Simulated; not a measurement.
# Ta2Te6Pd2, r2SCAN: a self-consistent calculation at fixed positions

Program: an electronic-structure code (development build), plane waves with its own PAW datasets. The cell is a known structure type with other elements put in, then strained and with its atoms displaced. It was generated, and needn't be a real material.

## Input

Lengths are in Å, energies in eV and positions fractional. Keys for the starting density, mixing and convergence are left out.

```yaml
crystal:
  lattice:
    - [7.582867, 0.116691, -0.222528]
    - [0.057109, 3.595196, -0.032687]
    - [-3.631395, -0.136417, 9.258901]
  atoms:
    - { symbol: Ta, position: [0.321739, 0.351858, 0.293635] }
    - { symbol: Ta, position: [0.666197, 0.837212, 0.692071] }
    - { symbol: Te, position: [0.946524, 0.379774, 0.209759] }
    - { symbol: Te, position: [0.064871, 0.819331, 0.795362] }
    - { symbol: Te, position: [0.489036, 0.953687, 0.16843] }
    - { symbol: Te, position: [0.531289, 0.321618, 0.843625] }
    - { symbol: Te, position: [0.690929, 0.37071, 0.492812] }
    - { symbol: Te, position: [0.281436, 0.84627, 0.491819] }
    - { symbol: Pd, position: [0.121819, 0.869055, 0.091128] }
    - { symbol: Pd, position: [0.882044, 0.374573, 0.901251] }
kpoints:
  mp_grid: { grid: [3, 5, 2], shift: [0.0, 0.5, 0.5] }
magnetization:
  spin_polarized: false
scf:
  occupations: { method: fermi_dirac, width: 0.0849 }
  lower_state_search: "off"
hamiltonian:
  pseudopotentials: { kind: paw }
  xc: r2scan
basis:
  ecutwfc: 500
```

## Result

- Free energy: -75831.3702 eV per cell, -7583.1370 eV per atom (its zero depends on the PAW datasets)
- Energy extrapolated to zero smearing: -75831.3301 eV per cell
- Valence electrons: 158
- k-points at the start of the run: 15
- Spin: not polarised

Electrons near each atom are the smooth valence density's integral over a sphere (radii in Å: Ta 1.40, Te 1.40, Pd 1.40). The spheres may overlap, only waves up to 11 Å⁻¹ are summed, and the values aren't ionic charges.

| Atom | Electrons |
|---|---|
| Ta 1 | 11.45 |
| Ta 2 | 11.27 |
| Te 3 | 14.17 |
| Te 4 | 14.13 |
| Te 5 | 14.28 |
| Te 6 | 14.25 |
| Te 7 | 14.33 |
| Te 8 | 14.27 |
| Pd 9 | 17.58 |
| Pd 10 | 17.60 |

Long-wave Fourier components of the smooth valence density, as its integral over the cell times exp(-iG·r), in electrons:

| h k l | d, Å | Re | Im |
|---|---|---|---|
| 0 0 1 | 9.147 | 14.5 | -1.81 |
| 1 0 -1 | 7.033 | 48.4 | -0.65 |
| 1 0 0 | 6.977 | 3.87 | -0.55 |
| 1 0 -2 | 4.779 | 6.47 | -1.12 |
| 1 0 1 | 4.726 | -0.65 | 0.76 |
| 0 0 2 | 4.574 | -11.8 | 3.09 |
| 2 0 -1 | 3.791 | 21.3 | 1.20 |
| 0 1 0 | 3.594 | 0.12 | -2.48 |
| 2 0 -2 | 3.517 | -13.6 | -1.80 |
| 2 0 0 | 3.488 | 11.2 | -7.43 |
| 0 1 -1 | 3.364 | 9.58 | -1.09 |
| 0 1 1 | 3.325 | -4.05 | -6.80 |
| 1 0 -3 | 3.310 | 17.3 | 0.70 |
| 1 0 2 | 3.281 | -7.39 | 0.25 |

This state isn't known to be the ground state.
